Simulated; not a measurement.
# K2CuO2, r2SCAN50: a self-consistent calculation at fixed positions

Program: an electronic-structure code (development build), plane waves with its own PAW datasets. The cell is a known structure type with other elements put in, at an estimated volume. It was generated, and needn't be a real material.

## Input

Lengths are in Å, energies in eV and positions fractional. Keys for the starting density, mixing and convergence are left out.

```yaml
crystal:
  lattice:
    - [0.0, 3.956796, 0.0]
    - [3.956796, 0.0, 0.0]
    - [1.978398, 1.978398, -6.425689]
  atoms:
    - { symbol: K, position: [0.6574, 0.6574, 0.6852], spin: 0.0 }
    - { symbol: K, position: [0.3426, 0.3426, 0.3148], spin: 0.0 }
    - { symbol: Cu, position: [0.0, 0.0, 0.0], spin: 1.0 }
    - { symbol: O, position: [0.8686, 0.8686, 0.2628], spin: 0.0 }
    - { symbol: O, position: [0.1314, 0.1314, 0.7372], spin: 0.0 }
kpoints:
  mp_grid: { grid: [5, 5, 3], shift: [0, 0, 0] }
magnetization:
  spin_polarized: true
scf:
  occupations: { method: cold, width: 0.0921 }
hamiltonian:
  pseudopotentials: { kind: paw }
  xc: r2scan50
basis:
  ecutwfc: 500
```

## Result

- Free energy: -10847.3802 eV per cell, -2169.4760 eV per atom (its zero depends on the PAW datasets)
- Energy extrapolated to zero smearing: -10847.3802 eV per cell
- Valence electrons: 49
- k-points at the start of the run: 24
- Spin: collinear
- Total spin moment of the cell: about 1.0 μB

Electrons near each atom are the smooth valence density's integral over a sphere (radii in Å: K 1.40, Cu 1.40, O 0.95). The spheres may overlap, only waves up to 11 Å⁻¹ are summed, and the values aren't ionic charges. The spin moments are the program's own, from other spheres that don't overlap.

| Atom | Electrons | Spin moment, μB |
|---|---|---|
| K 1 | 7.85 | 0.00 |
| K 2 | 7.85 | 0.00 |
| Cu 3 | 19.76 | 0.71 |
| O 4 | 5.73 | 0.17 |
| O 5 | 5.73 | 0.17 |

Long-wave Fourier components of the smooth valence density, as its integral over the cell times exp(-iG·r), in electrons:

| h k l | d, Å | Re | Im |
|---|---|---|---|
| 0 0 1 | 6.426 | 10.6 | 0.00 |
| 0 1 0 | 3.782 | 16.2 | 0.00 |
| 0 1 1 | 3.782 | 16.2 | 0.00 |
| 1 0 0 | 3.782 | 16.2 | 0.00 |
| 1 0 1 | 3.782 | 16.2 | 0.00 |
| 0 0 2 | 3.213 | -2.31 | 0.00 |
| 0 1 -1 | 2.907 | 16.8 | 0.00 |
| 1 0 -1 | 2.907 | 16.8 | 0.00 |
| 0 1 2 | 2.907 | 16.8 | 0.00 |
| 1 0 2 | 2.907 | 16.8 | 0.00 |
| 1 1 1 | 2.798 | 32.2 | 0.00 |
| 1 -1 0 | 2.798 | 32.0 | 0.00 |
| 1 1 0 | 2.565 | 9.25 | 0.00 |
| 1 1 2 | 2.565 | 9.25 | 0.00 |

This state isn't known to be the ground state.
